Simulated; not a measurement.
# RbCd4Te3, a composed functional: a self-consistent calculation at fixed positions

Program: an electronic-structure code (development build), plane waves with its own PAW datasets. The cell is a known structure type with other elements put in, at an estimated volume. It was generated, and needn't be a real material.

## Input

Lengths are in Å, energies in eV and positions fractional. Keys for the starting density, mixing and convergence are left out.

```yaml
crystal:
  lattice:
    - [4.721117, 0.0, 0.0]
    - [-2.360559, 4.088611, 0.0]
    - [-2.360559, 1.36287, 12.992072]
  atoms:
    - { symbol: Rb, position: [0.5, 0.5, 0.5] }
    - { symbol: Cd, position: [0.08647, 0.91353, 0.25941] }
    - { symbol: Cd, position: [0.91353, 0.08647, 0.74059] }
    - { symbol: Cd, position: [0.30242, 0.69758, 0.90726] }
    - { symbol: Cd, position: [0.69758, 0.30242, 0.09274] }
    - { symbol: Te, position: [0.231, 0.769, 0.693] }
    - { symbol: Te, position: [0.769, 0.231, 0.307] }
    - { symbol: Te, position: [0.0, 0.0, 0.0] }
kpoints:
  mp_grid: { grid: [5, 5, 2], shift: [0.0, 0.0, 0.5] }
magnetization:
  spin_polarized: false
scf:
  occupations: { method: fermi_dirac, width: 0.0147 }
  lower_state_search: "off"
hamiltonian:
  pseudopotentials: { kind: paw }
  xc: { exchange: slater, correlation: vwn5 }
basis:
  ecutwfc: 420
```

## Result

- Free energy: -56129.0217 eV per cell, -7016.1277 eV per atom (its zero depends on the PAW datasets)
- Energy extrapolated to zero smearing: -56129.0184 eV per cell
- Valence electrons: 137
- k-points at the start of the run: 15
- Spin: not polarised

Electrons near each atom are the smooth valence density's integral over a sphere (radii in Å: Rb 1.40, Cd 1.40, Te 1.40). The spheres may overlap, only waves up to 11 Å⁻¹ are summed, and the values aren't ionic charges.

| Atom | Electrons |
|---|---|
| Rb 1 | 7.45 |
| Cd 2 | 18.78 |
| Cd 3 | 18.78 |
| Cd 4 | 18.77 |
| Cd 5 | 18.77 |
| Te 6 | 14.22 |
| Te 7 | 14.22 |
| Te 8 | 14.09 |

Long-wave Fourier components of the smooth valence density, as its integral over the cell times exp(-iG·r), in electrons:

| h k l | d, Å | Re | Im |
|---|---|---|---|
| 0 0 1 | 12.992 | 26.4 | 0.00 |
| 0 0 2 | 6.496 | -21.5 | 0.00 |
| 0 0 3 | 4.331 | 27.6 | 0.00 |
| 0 1 0 | 4.066 | 25.6 | 0.00 |
| 1 0 0 | 4.066 | 25.6 | 0.00 |
| 1 -1 -1 | 4.066 | 25.6 | 0.00 |
| 0 1 1 | 4.002 | -15.7 | 0.00 |
| 1 0 -1 | 4.002 | -15.7 | 0.00 |
| 1 -1 0 | 4.002 | -15.7 | 0.00 |
| 1 0 1 | 3.770 | 26.6 | 0.00 |
| 0 1 -1 | 3.770 | 26.6 | 0.00 |
| 1 -1 -2 | 3.770 | 26.6 | 0.00 |
| 1 -1 1 | 3.621 | -39.3 | 0.00 |
| 0 1 2 | 3.621 | -39.3 | 0.00 |

This state isn't known to be the ground state.
